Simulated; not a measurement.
# InLa3, r2SCANh: a self-consistent calculation at fixed positions

Program: an electronic-structure code (development build), plane waves with its own PAW datasets. The cell is a known structure type with other elements put in, then strained and with its atoms displaced. It was generated, and needn't be a real material.

## Input

Lengths are in Å, energies in eV and positions fractional. Keys for the starting density, mixing and convergence are left out.

```yaml
crystal:
  lattice:
    - [5.097507, -0.015762, 0.006603]
    - [-0.015762, 5.134788, -0.022696]
    - [0.006603, -0.022696, 5.052109]
  atoms:
    - { symbol: In, position: [0.991341, 0.9952, 0.986728] }
    - { symbol: La, position: [0.99096, 0.511931, 0.498088] }
    - { symbol: La, position: [0.501841, 0.990841, 0.495464] }
    - { symbol: La, position: [0.494567, 0.494722, 0.985138] }
kpoints:
  mp_grid: { grid: [2, 2, 2], shift: [0, 0, 0] }
magnetization:
  spin_polarized: false
scf:
  occupations: { method: fermi_dirac }
hamiltonian:
  pseudopotentials: { kind: paw }
  xc: r2scanh
basis:
  ecutwfc: 500
```

## Result

The hybrid ran on the mesh above. Its free energy and density were then corrected to a 4×4×4 mesh, by adding the change that an r2SCAN run showed between the two meshes.

- Free energy: -24407.0819 eV per cell, -6101.7705 eV per atom (its zero depends on the PAW datasets)
- Valence electrons: 46
- k-points at the start of the run: 8
- Spin: not polarised

Electrons near each atom are the smooth valence density's integral over a sphere (radii in Å: In 1.40, La 1.40). The spheres may overlap, only waves up to 11 Å⁻¹ are summed, and the values aren't ionic charges.

| Atom | Electrons |
|---|---|
| In 1 | 11.49 |
| La 2 | 8.24 |
| La 3 | 8.23 |
| La 4 | 8.24 |

Long-wave Fourier components of the smooth valence density, as its integral over the cell times exp(-iG·r), in electrons:

| h k l | d, Å | Re | Im |
|---|---|---|---|
| 0 1 0 | 5.135 | 3.23 | 1.07 |
| 1 0 0 | 5.097 | 3.20 | 0.84 |
| 0 0 1 | 5.052 | 3.16 | 1.27 |
| 1 -1 0 | 3.629 | 3.72 | -0.10 |
| 0 1 -1 | 3.617 | 3.65 | -0.77 |
| 1 1 0 | 3.606 | 3.66 | 0.95 |
| 1 0 1 | 3.593 | 3.63 | 0.30 |
| 0 1 1 | 3.585 | 3.69 | -0.39 |
| 1 0 -1 | 3.584 | 3.68 | -0.40 |
| 1 -1 1 | 2.959 | 18.8 | 1.54 |
| 1 1 -1 | 2.941 | 18.7 | -0.12 |
| 1 -1 -1 | 2.936 | 18.6 | -0.69 |
| 1 1 1 | 2.929 | 18.4 | 2.08 |
| 0 2 0 | 2.567 | 15.1 | 0.46 |

This state isn't known to be the ground state.
